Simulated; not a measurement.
# Au2SrSi2, a composed functional: a self-consistent calculation at fixed positions

Program: an electronic-structure code (development build), plane waves with its own PAW datasets. The cell is strained, with displaced atoms. It was generated, and needn't be a real material.

## Input

Lengths are in Å, energies in eV and positions fractional. Keys for the starting density, mixing and convergence are left out.

```yaml
crystal:
  lattice:
    - [0.041088, 4.312525, 0.014787]
    - [4.388155, 0.041088, 0.036434]
    - [2.172352, 2.15965, -5.034847]
  atoms:
    - { symbol: Au, position: [0.776982, 0.234467, 0.500234] }
    - { symbol: Au, position: [0.233444, 0.774909, 0.509095] }
    - { symbol: Sr, position: [0.046895, 0.987484, 0.99705] }
    - { symbol: Si, position: [0.411299, 0.32939, 0.289262] }
    - { symbol: Si, position: [0.639627, 0.655849, 0.737085] }
kpoints:
  mp_grid: { grid: [5, 5, 4], shift: [0.0, 0.0, 0.5] }
magnetization:
  spin_polarized: false
scf:
  occupations: { method: fermi_dirac }
  lower_state_search: "off"
hamiltonian:
  pseudopotentials: { kind: paw }
  xc: { exchange: { pbe: 0.24, rpw86: 0.76 }, correlation: pbesol }
basis:
  ecutwfc: 420
```

## Result

- Free energy: -31326.0052 eV per cell, -6265.2010 eV per atom (its zero depends on the PAW datasets)
- Energy extrapolated to zero smearing: -31325.9761 eV per cell
- Valence electrons: 56
- k-points at the start of the run: 50
- Spin: not polarised

Electrons near each atom are the smooth valence density's integral over a sphere (radii in Å: Au 1.40, Sr 1.40, Si 1.40). The spheres may overlap, only waves up to 11 Å⁻¹ are summed, and the values aren't ionic charges.

| Atom | Electrons |
|---|---|
| Au 1 | 18.23 |
| Au 2 | 18.23 |
| Sr 3 | 8.12 |
| Si 4 | 3.80 |
| Si 5 | 3.66 |

Long-wave Fourier components of the smooth valence density, as its integral over the cell times exp(-iG·r), in electrons:

| h k l | d, Å | Re | Im |
|---|---|---|---|
| 0 0 1 | 5.060 | -25.2 | 1.13 |
| 0 1 0 | 4.050 | 7.74 | 0.29 |
| 0 1 1 | 4.001 | -1.29 | 0.98 |
| 1 0 0 | 3.976 | 6.80 | -1.45 |
| 1 0 1 | 3.957 | 0.80 | -1.00 |
| 1 1 1 | 3.104 | -17.0 | 0.77 |
| 1 -1 0 | 3.047 | -16.4 | -2.12 |
| 0 1 -1 | 2.696 | 3.30 | 0.43 |
| 1 1 0 | 2.666 | 24.4 | -2.10 |
| 1 0 -1 | 2.665 | 1.44 | -1.29 |
| 0 1 2 | 2.653 | 8.70 | -0.01 |
| 1 0 2 | 2.648 | 6.65 | -1.57 |
| 1 1 2 | 2.627 | 23.9 | -3.08 |
| 1 -1 1 | 2.618 | 22.9 | -1.76 |

This state isn't known to be the ground state.
